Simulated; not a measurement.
# HGeGaCa, PBE: a self-consistent calculation at fixed positions

Program: an electronic-structure code (development build), plane waves with its own PAW datasets. The cell is a known structure type with other elements put in, at an estimated volume. It was generated, and needn't be a real material.

## Input

Lengths are in Å, energies in eV and positions fractional. Keys for the starting density, mixing and convergence are left out.

```yaml
crystal:
  lattice:
    - [4.117805, 0.0, 0.0]
    - [-2.058903, 3.566127, 0.0]
    - [0.0, 0.0, 4.79389]
  atoms:
    - { symbol: H, position: [0.6667, 0.3333, 0.925] }
    - { symbol: Ge, position: [0.3333, 0.6667, 0.4337] }
    - { symbol: Ga, position: [0.6667, 0.3333, 0.5568] }
    - { symbol: Ca, position: [0.0, 0.0, 0.0] }
kpoints:
  mp_grid: { grid: [5, 5, 4], shift: [0.0, 0.0, 0.0] }
magnetization:
  spin_polarized: false
scf:
  occupations: { method: fermi_dirac }
  lower_state_search: "off"
hamiltonian:
  pseudopotentials: { kind: paw }
  xc: pbe
basis:
  ecutwfc: 420
```

## Result

- Free energy: -9912.3993 eV per cell, -2478.0998 eV per atom (its zero depends on the PAW datasets)
- Energy extrapolated to zero smearing: -9912.3969 eV per cell
- Valence electrons: 38
- k-points at the start of the run: 33
- Spin: not polarised

Electrons near each atom are the smooth valence density's integral over a sphere (radii in Å: H 0.66, Ge 1.40, Ga 1.40, Ca 1.40). The spheres may overlap, only waves up to 11 Å⁻¹ are summed, and the values aren't ionic charges.

| Atom | Electrons |
|---|---|
| H 1 | 0.66 |
| Ge 2 | 13.09 |
| Ga 3 | 12.26 |
| Ca 4 | 8.45 |

Long-wave Fourier components of the smooth valence density, as its integral over the cell times exp(-iG·r), in electrons:

| h k l | d, Å | Re | Im |
|---|---|---|---|
| 0 0 1 | 4.794 | -12.9 | -0.59 |
| 0 1 0 | 3.566 | -4.36 | 0.00 |
| 1 0 0 | 3.566 | -4.36 | 0.00 |
| 1 -1 0 | 3.566 | -4.37 | 0.00 |
| 0 1 1 | 2.861 | 19.8 | -0.60 |
| 0 1 -1 | 2.861 | 7.23 | -1.03 |
| 1 0 1 | 2.861 | 7.23 | 1.03 |
| 1 0 -1 | 2.861 | 19.8 | 0.60 |
| 1 -1 1 | 2.861 | 19.8 | -0.59 |
| 1 -1 -1 | 2.861 | 7.24 | -1.03 |
| 0 0 2 | 2.397 | 16.5 | 1.45 |
| 1 1 0 | 2.059 | 18.7 | 0.00 |
| 1 -2 0 | 2.059 | 18.7 | 0.00 |
| 2 -1 0 | 2.059 | 18.7 | 0.00 |

This state isn't known to be the ground state.
